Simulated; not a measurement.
# SrHGeBa, HSE06: a self-consistent calculation at fixed positions

Program: an electronic-structure code (development build), plane waves with its own PAW datasets. The cell is a known structure type with other elements put in, at an estimated volume. It was generated, and needn't be a real material.

## Input

Lengths are in Å, energies in eV and positions fractional. Keys for the starting density, mixing and convergence are left out.

```yaml
crystal:
  lattice:
    - [4.60934, 0.0, 0.0]
    - [-2.30467, 3.99181, 0.0]
    - [0.0, 0.0, 5.424853]
  atoms:
    - { symbol: Sr, position: [0.0, 0.0, 0.0] }
    - { symbol: H, position: [0.6667, 0.3333, 0.9056] }
    - { symbol: Ge, position: [0.3333, 0.6667, 0.4402] }
    - { symbol: Ba, position: [0.6667, 0.3333, 0.5585] }
kpoints:
  mp_grid: { grid: [3, 3, 2], shift: [0, 0, 0] }
magnetization:
  spin_polarized: false
scf:
  occupations: { method: fermi_dirac }
hamiltonian:
  pseudopotentials: { kind: paw }
  xc: hse06
basis:
  ecutwfc: 420
```

## Result

The hybrid ran on the mesh above. Its free energy and density were then corrected to a 5×5×4 mesh, by adding the change that a PBE run showed between the two meshes.

- Free energy: -13811.4293 eV per cell, -3452.8573 eV per atom (its zero depends on the PAW datasets)
- Valence electrons: 35
- k-points at the start of the run: 8
- Spin: not polarised

Electrons near each atom are the smooth valence density's integral over a sphere (radii in Å: Sr 1.40, H 0.66, Ge 1.40, Ba 1.40). The spheres may overlap, only waves up to 11 Å⁻¹ are summed, and the values aren't ionic charges.

| Atom | Electrons |
|---|---|
| Sr 1 | 7.96 |
| H 2 | 0.72 |
| Ge 3 | 13.02 |
| Ba 4 | 7.74 |

Long-wave Fourier components of the smooth valence density, as its integral over the cell times exp(-iG·r), in electrons:

| h k l | d, Å | Re | Im |
|---|---|---|---|
| 0 0 1 | 5.425 | -9.86 | -1.54 |
| 0 1 0 | 3.992 | -2.63 | 4.42 |
| 1 0 0 | 3.992 | -2.63 | -4.42 |
| 1 -1 0 | 3.992 | -2.64 | 4.42 |
| 0 1 1 | 3.215 | 15.8 | -4.75 |
| 0 1 -1 | 3.215 | 6.28 | -6.48 |
| 1 0 1 | 3.215 | 6.28 | 6.48 |
| 1 0 -1 | 3.215 | 15.8 | 4.75 |
| 1 -1 1 | 3.215 | 15.8 | -4.75 |
| 1 -1 -1 | 3.215 | 6.29 | -6.48 |
| 0 0 2 | 2.712 | 13.1 | 4.96 |
| 1 1 0 | 2.305 | 13.7 | 0.00 |
| 1 -2 0 | 2.305 | 13.7 | 0.00 |
| 2 -1 0 | 2.305 | 13.7 | 0.00 |

This state isn't known to be the ground state.
